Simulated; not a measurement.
# Ir2Pd2, PBE: a self-consistent calculation at fixed positions

Program: an electronic-structure code (development build), plane waves with its own PAW datasets. The cell is a known structure type with other elements put in, then strained and with its atoms displaced. It was generated, and needn't be a real material.

## Input

Lengths are in Å, energies in eV and positions fractional. Keys for the starting density, mixing and convergence are left out.

```yaml
crystal:
  lattice:
    - [4.045391, 0.029793, 0.079201]
    - [0.029793, 3.984249, 0.026866]
    - [0.073823, 0.025042, 3.836195]
  atoms:
    - { symbol: Ir, position: [0.437759, 0.510181, 0.042538] }
    - { symbol: Ir, position: [0.998368, 0.955364, 0.971143] }
    - { symbol: Pd, position: [0.004574, 0.59798, 0.519333] }
    - { symbol: Pd, position: [0.497652, 0.956804, 0.495404] }
kpoints:
  mp_grid: { grid: [5, 5, 5], shift: [0.5, 0.0, 0.0] }
magnetization:
  spin_polarized: false
scf:
  occupations: { method: fermi_dirac }
  lower_state_search: "off"
hamiltonian:
  pseudopotentials: { kind: paw }
  xc: pbe
basis:
  ecutwfc: 420
```

## Result

- Free energy: -37813.0298 eV per cell, -9453.2575 eV per atom (its zero depends on the PAW datasets)
- Energy extrapolated to zero smearing: -37812.9228 eV per cell
- Valence electrons: 70
- k-points at the start of the run: 63
- Spin: not polarised

Electrons near each atom are the smooth valence density's integral over a sphere (radii in Å: Ir 1.40, Pd 1.40). The spheres may overlap, only waves up to 11 Å⁻¹ are summed, and the values aren't ionic charges.

| Atom | Electrons |
|---|---|
| Ir 1 | 15.98 |
| Ir 2 | 16.15 |
| Pd 3 | 17.87 |
| Pd 4 | 17.59 |

Long-wave Fourier components of the smooth valence density, as its integral over the cell times exp(-iG·r), in electrons:

| h k l | d, Å | Re | Im |
|---|---|---|---|
| 1 0 0 | 4.043 | 0.90 | -5.25 |
| 0 1 0 | 3.984 | 1.58 | 16.0 |
| 0 0 1 | 3.834 | -3.62 | 0.24 |
| 1 1 0 | 2.858 | -1.66 | 9.28 |
| 1 0 1 | 2.837 | 0.03 | 2.75 |
| 1 -1 0 | 2.817 | -2.55 | -1.70 |
| 0 1 1 | 2.780 | -2.82 | -3.45 |
| 0 1 -1 | 2.745 | -0.85 | -8.58 |
| 1 0 -1 | 2.730 | 1.81 | -8.20 |
| 1 1 1 | 2.333 | 28.9 | 0.28 |
| 1 -1 1 | 2.290 | 30.5 | 2.67 |
| 1 1 -1 | 2.252 | 28.4 | 2.50 |
| 1 -1 -1 | 2.251 | 26.3 | 4.75 |
| 2 0 0 | 2.021 | 24.8 | 3.99 |

This state isn't known to be the ground state.
